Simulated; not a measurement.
# Si8Na8, a composed functional: a self-consistent calculation at fixed positions

Program: an electronic-structure code (development build), plane waves with its own PAW datasets. The cell is strained, with displaced atoms. It was generated, and needn't be a real material.

## Input

Lengths are in Å, energies in eV and positions fractional. Keys for the starting density, mixing and convergence are left out.

```yaml
crystal:
  lattice:
    - [0.006679, 6.431801, 0.013432]
    - [5.994121, -3.2097, -0.02366]
    - [-0.657148, 3.19519, -9.585081]
  atoms:
    - { symbol: Si, position: [0.311292, 0.901217, 0.835484] }
    - { symbol: Si, position: [0.277142, 0.588017, 0.677415] }
    - { symbol: Si, position: [0.677884, 0.084712, 0.179543] }
    - { symbol: Si, position: [0.795584, 0.450577, 0.318834] }
    - { symbol: Si, position: [0.171221, 0.841424, 0.63446] }
    - { symbol: Si, position: [0.929114, 0.647901, 0.865623] }
    - { symbol: Si, position: [0.86377, 0.115569, 0.335009] }
    - { symbol: Si, position: [0.084793, 0.359718, 0.144617] }
    - { symbol: Na, position: [0.670331, 0.328657, 0.655797] }
    - { symbol: Na, position: [0.03222, 0.18, 0.868244] }
    - { symbol: Na, position: [0.270879, 0.687831, 0.366743] }
    - { symbol: Na, position: [0.998467, 0.819635, 0.132264] }
    - { symbol: Na, position: [0.451701, 0.647794, 0.970746] }
    - { symbol: Na, position: [0.773675, 0.832918, 0.555197] }
    - { symbol: Na, position: [0.521553, 0.304724, 0.044945] }
    - { symbol: Na, position: [0.257535, 0.188139, 0.466789] }
kpoints:
  mp_grid: { grid: [4, 3, 2], shift: [0.5, 0.5, 0.5] }
magnetization:
  spin_polarized: false
scf:
  occupations: { method: gaussian, width: 0.0282 }
  lower_state_search: "off"
hamiltonian:
  pseudopotentials: { kind: paw }
  xc: { exchange: rpw86, correlation: lda }
basis:
  ecutwfc: 420
```

## Result

- Free energy: -17351.7611 eV per cell, -1084.4851 eV per atom (its zero depends on the PAW datasets)
- Energy extrapolated to zero smearing: -17351.7611 eV per cell
- Valence electrons: 104
- k-points at the start of the run: 12
- Spin: not polarised

Electrons near each atom are the smooth valence density's integral over a sphere (radii in Å: Si 1.40, Na 1.40). The spheres may overlap, only waves up to 11 Å⁻¹ are summed, and the values aren't ionic charges.

| Atom | Electrons |
|---|---|
| Si 1 | 3.63 |
| Si 2 | 3.46 |
| Si 3 | 3.57 |
| Si 4 | 3.36 |
| Si 5 | 3.51 |
| Si 6 | 3.46 |
| Si 7 | 3.53 |
| Si 8 | 3.57 |
| Na 9 | 8.22 |
| Na 10 | 8.27 |
| Na 11 | 8.32 |
| Na 12 | 8.31 |
| Na 13 | 8.35 |
| Na 14 | 8.31 |
| Na 15 | 8.32 |
| Na 16 | 8.28 |

Long-wave Fourier components of the smooth valence density, as the integral over the cell of the density times exp(-iG·r), in electrons:

| h k l | d, Å | Re | Im |
|---|---|---|---|
| 0 0 1 | 9.594 | 1.96 | 0.30 |
| 0 1 0 | 5.984 | -0.77 | 0.19 |
| 1 0 0 | 5.490 | 2.46 | -4.53 |
| 1 -1 1 | 5.471 | 2.02 | 3.90 |
| 1 -1 0 | 5.390 | 6.10 | -3.59 |
| 1 0 1 | 5.386 | -5.07 | -3.06 |
| 0 1 -1 | 5.235 | -8.26 | -1.06 |
| 0 1 1 | 4.934 | -1.39 | -2.45 |
| 0 0 2 | 4.797 | 13.2 | -2.67 |
| 1 0 -1 | 4.318 | 2.12 | 2.14 |
| 1 -1 2 | 4.298 | 0.23 | -2.36 |
| 1 -1 -1 | 4.183 | 2.85 | -2.07 |
| 1 0 2 | 4.171 | 5.72 | -0.73 |
| 0 1 -2 | 3.869 | -0.48 | 1.15 |

This state isn't known to be the ground state.
